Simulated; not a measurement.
# Nb2S4, r2SCAN: a self-consistent calculation at fixed positions

Program: an electronic-structure code (development build), plane waves with its own PAW datasets. The cell is strained, with displaced atoms. It was generated, and needn't be a real material.

## Input

Lengths are in Å, energies in eV and positions fractional. Keys for the starting density, mixing and convergence are left out.

```yaml
crystal:
  lattice:
    - [4.913722, 2.695319, -0.085632]
    - [1.615772, -2.656469, 0.000336]
    - [-1.819309, 0.157502, -21.690206]
  atoms:
    - { symbol: Nb, position: [0.446499, 0.654241, 0.003468] }
    - { symbol: Nb, position: [0.945311, 0.181647, 0.999882] }
    - { symbol: S, position: [0.069971, 0.608959, 0.928375] }
    - { symbol: S, position: [0.564504, 0.051037, 0.907478] }
    - { symbol: S, position: [0.163301, 0.638323, 0.064325] }
    - { symbol: S, position: [0.659791, 0.140025, 0.067175] }
kpoints:
  mp_grid: { grid: [3, 6, 1], shift: [0.0, 0.5, 0.0] }
magnetization:
  spin_polarized: false
scf:
  occupations: { method: fermi_dirac }
  lower_state_search: "off"
hamiltonian:
  pseudopotentials: { kind: paw }
  xc: r2scan
basis:
  ecutwfc: 500
```

## Result

- Free energy: -12754.5440 eV per cell, -2125.7573 eV per atom (its zero depends on the PAW datasets)
- Energy extrapolated to zero smearing: -12754.4718 eV per cell
- Valence electrons: 50
- k-points at the start of the run: 9
- Spin: not polarised

Electrons near each atom are the smooth valence density's integral over a sphere (radii in Å: Nb 1.40, S 1.32). The spheres may overlap, only waves up to 11 Å⁻¹ are summed, and the values aren't ionic charges.

| Atom | Electrons |
|---|---|
| Nb 1 | 11.80 |
| Nb 2 | 11.93 |
| S 3 | 5.57 |
| S 4 | 5.14 |
| S 5 | 5.85 |
| S 6 | 5.75 |

Long-wave Fourier components of the smooth valence density, as the integral over the cell of the density times exp(-iG·r), in electrons:

| h k l | d, Å | Re | Im |
|---|---|---|---|
| 0 0 1 | 21.710 | 46.7 | 0.83 |
| 0 0 2 | 10.855 | 37.8 | 0.81 |
| 0 0 3 | 7.237 | 26.3 | -0.34 |
| 1 0 0 | 5.592 | -0.17 | -0.14 |
| 1 0 -1 | 5.485 | 0.32 | -0.05 |
| 0 0 4 | 5.428 | 15.7 | -2.23 |
| 1 0 1 | 5.348 | -0.02 | -0.47 |
| 1 0 -2 | 5.081 | 1.10 | -0.52 |
| 1 0 2 | 4.868 | 0.67 | -0.57 |
| 1 0 -3 | 4.542 | 1.66 | -1.47 |
| 0 0 5 | 4.342 | 8.17 | -4.01 |
| 1 0 3 | 4.316 | 1.47 | -0.14 |
| 1 0 -4 | 4.001 | 1.60 | -2.46 |
| 1 0 4 | 3.796 | 1.85 | 0.79 |

This state isn't known to be the ground state.
